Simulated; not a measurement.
# LaTe4S, Hartree-Fock: a self-consistent calculation at fixed positions

Program: an electronic-structure code (development build), plane waves with its own PAW datasets. The cell is a crystal's, with a point defect. It was generated, and needn't be a real material.

## Input

Lengths are in Å, energies in eV and positions fractional. Keys for the starting density, mixing and convergence are left out.

```yaml
crystal:
  lattice:
    - [3.152396, 5.514708, -0.003498]
    - [-3.267104, 5.580935, -0.056749]
    - [0.043265, -0.028261, 5.340433]
  atoms:
    - { symbol: La, position: [0.973035, 0.024524, 0.038119] }
    - { symbol: Te, position: [0.323769, 0.296354, 0.975332] }
    - { symbol: Te, position: [0.636587, 0.675244, 0.053471] }
    - { symbol: Te, position: [0.499795, 0.479141, 0.486761] }
    - { symbol: S, position: [0.514173, 0.897242, 0.493893] }
    - { symbol: Te, position: [0.006533, 0.463215, 0.494722] }
kpoints:
  mp_grid: { grid: [2, 2, 2], shift: [0, 0, 0] }
magnetization:
  spin_polarized: false
scf:
  occupations: { method: fermi_dirac }
hamiltonian:
  pseudopotentials: { kind: paw }
  xc: hf
basis:
  ecutwfc: 420
```

## Result

The hybrid ran on the mesh above. Its free energy and density were then corrected to a 3×3×4 mesh, by adding the change that a PBE run showed between the two meshes.

- Free energy: -34736.1876 eV per cell, -5789.3646 eV per atom (its zero depends on the PAW datasets)
- Valence electrons: 81
- k-points at the start of the run: 8
- Spin: not polarised

Electrons near each atom are the smooth valence density's integral over a sphere (radii in Å: La 1.40, Te 1.40, S 1.32). The spheres may overlap, only waves up to 11 Å⁻¹ are summed, and the values aren't ionic charges.

| Atom | Electrons |
|---|---|
| La 1 | 7.76 |
| Te 2 | 14.04 |
| Te 3 | 14.04 |
| Te 4 | 14.00 |
| S 5 | 5.23 |
| Te 6 | 13.99 |

Long-wave Fourier components of the smooth valence density, as its integral over the cell times exp(-iG·r), in electrons:

| h k l | d, Å | Re | Im |
|---|---|---|---|
| 0 1 0 | 5.605 | -25.2 | -4.15 |
| 1 1 0 | 5.547 | -11.5 | -6.33 |
| 1 0 0 | 5.506 | -12.3 | -0.86 |
| 0 0 1 | 5.340 | 1.63 | -5.77 |
| 0 1 -1 | 3.904 | 11.7 | -1.20 |
| 1 1 -1 | 3.867 | 0.67 | 2.07 |
| 1 0 1 | 3.850 | 1.26 | 0.11 |
| 0 1 1 | 3.829 | 20.5 | 0.85 |
| 1 1 1 | 3.827 | -8.53 | -1.18 |
| 1 0 -1 | 3.817 | -7.81 | -1.96 |
| 1 2 0 | 3.233 | 20.6 | 3.52 |
| 1 -1 0 | 3.209 | 20.9 | 5.49 |
| 2 1 0 | 3.176 | 5.05 | 5.62 |
| 0 2 0 | 2.803 | 7.49 | 4.99 |

This state isn't known to be the ground state.
